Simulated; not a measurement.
# ZnSc, PBE: a self-consistent calculation at fixed positions

Program: an electronic-structure code (development build), plane waves with its own PAW datasets. The cell matches entry 1527719 of the Crystallography Open Database, at 1.020 times its volume per atom.

## Input

Lengths are in Å, energies in eV and positions fractional. Keys for the starting density, mixing and convergence are left out.

```yaml
crystal:
  lattice:
    - [3.372027, 0.0, 0.0]
    - [0.0, 3.372027, 0.0]
    - [0.0, 0.0, 3.372027]
  atoms:
    - { symbol: Zn, position: [0.5, 0.5, 0.5] }
    - { symbol: Sc, position: [0.0, 0.0, 0.0] }
kpoints:
  mp_grid: { grid: [5, 5, 5], shift: [0.5, 0.5, 0.5] }
magnetization:
  spin_polarized: false
scf:
  occupations: { method: cold, width: 0.0472 }
  lower_state_search: "off"
hamiltonian:
  pseudopotentials: { kind: paw }
  xc: pbe
basis:
  ecutwfc: 420
```

## Result

- Free energy: -5455.5900 eV per cell, -2727.7950 eV per atom (its zero depends on the PAW datasets)
- Energy extrapolated to zero smearing: -5455.5889 eV per cell
- Valence electrons: 23
- k-points at the start of the run: 10
- Spin: not polarised

Electrons near each atom are the smooth valence density's integral over a sphere (radii in Å: Zn 1.40, Sc 1.40). The spheres may overlap, only waves up to 11 Å⁻¹ are summed, and the values aren't ionic charges.

| Atom | Electrons |
|---|---|
| Zn 1 | 11.29 |
| Sc 2 | 9.48 |

Long-wave Fourier components of the smooth valence density, as its integral over the cell times exp(-iG·r), in electrons:

| h k l | d, Å | Re | Im |
|---|---|---|---|
| 0 0 1 | 3.372 | -2.11 | 0.00 |
| 0 1 0 | 3.372 | -2.11 | 0.00 |
| 1 0 0 | 3.372 | -2.11 | 0.00 |
| 0 1 1 | 2.384 | 12.3 | 0.00 |
| 0 1 -1 | 2.384 | 12.3 | 0.00 |
| 1 0 1 | 2.384 | 12.3 | 0.00 |
| 1 0 -1 | 2.384 | 12.3 | 0.00 |
| 1 1 0 | 2.384 | 12.3 | 0.00 |
| 1 -1 0 | 2.384 | 12.3 | 0.00 |
| 1 1 1 | 1.947 | -2.15 | 0.00 |
| 1 1 -1 | 1.947 | -2.15 | 0.00 |
| 1 -1 1 | 1.947 | -2.15 | 0.00 |
| 1 -1 -1 | 1.947 | -2.15 | 0.00 |
| 0 0 2 | 1.686 | 8.54 | 0.00 |

This state isn't known to be the ground state.
